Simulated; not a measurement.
# HgAg2I4, r2SCANh: a self-consistent calculation at fixed positions

Program: an electronic-structure code (development build), plane waves with its own PAW datasets. The cell is strained, with displaced atoms. It was generated, and needn't be a real material.

## Input

Lengths are in Å, energies in eV and positions fractional. Keys for the starting density, mixing and convergence are left out.

```yaml
crystal:
  lattice:
    - [6.207202, 0.028034, 0.015707]
    - [0.028034, 6.207612, 0.027657]
    - [0.015707, 0.027657, 6.308504]
  atoms:
    - { symbol: Hg, position: [0.01648, 0.963198, 0.96881] }
    - { symbol: Ag, position: [0.977296, 0.463035, 0.478336] }
    - { symbol: Ag, position: [0.461664, 0.011293, 0.492002] }
    - { symbol: I, position: [0.24432, 0.274186, 0.237979] }
    - { symbol: I, position: [0.262808, 0.757529, 0.786408] }
    - { symbol: I, position: [0.784647, 0.729847, 0.253909] }
    - { symbol: I, position: [0.731296, 0.282779, 0.800978] }
kpoints:
  mp_grid: { grid: [2, 2, 2], shift: [0, 0, 0] }
magnetization:
  spin_polarized: false
scf:
  occupations: { method: fermi_dirac, width: 0.0134 }
hamiltonian:
  pseudopotentials: { kind: paw }
  xc: r2scanh
basis:
  ecutwfc: 500
```

## Result

The hybrid ran on the mesh above. Its free energy and density were then corrected to a 3×3×3 mesh, by adding the change that an r2SCAN run showed between the two meshes.

- Free energy: -59146.9594 eV per cell, -8449.5656 eV per atom (its zero depends on the PAW datasets)
- Valence electrons: 126
- k-points at the start of the run: 8
- Spin: not polarised

Electrons near each atom are the smooth valence density's integral over a sphere (radii in Å: Hg 1.40, Ag 1.40, I 1.40). The spheres may overlap, only waves up to 11 Å⁻¹ are summed, and the values aren't ionic charges.

| Atom | Electrons |
|---|---|
| Hg 1 | 18.85 |
| Ag 2 | 18.23 |
| Ag 3 | 18.00 |
| I 4 | 15.21 |
| I 5 | 15.36 |
| I 6 | 15.22 |
| I 7 | 15.11 |

Long-wave Fourier components of the smooth valence density, as the integral over the cell of the density times exp(-iG·r), in electrons:

| h k l | d, Å | Re | Im |
|---|---|---|---|
| 0 0 1 | 6.308 | -7.91 | -0.90 |
| 0 1 0 | 6.207 | 11.1 | -0.80 |
| 1 0 0 | 6.207 | 18.6 | -3.82 |
| 0 1 1 | 4.444 | 12.0 | 11.8 |
| 1 0 1 | 4.435 | 14.9 | -4.26 |
| 1 0 -1 | 4.413 | 13.8 | 3.77 |
| 1 1 0 | 4.409 | -14.1 | -6.42 |
| 0 1 -1 | 4.405 | 15.3 | -0.15 |
| 1 -1 0 | 4.370 | -15.6 | -14.2 |
| 1 1 1 | 3.631 | 50.3 | 59.5 |
| 1 1 -1 | 3.597 | 42.8 | -41.8 |
| 1 -1 -1 | 3.596 | 32.8 | 36.6 |
| 1 -1 1 | 3.587 | 37.2 | -41.1 |
| 0 0 2 | 3.154 | -1.18 | 19.7 |

This state isn't known to be the ground state.
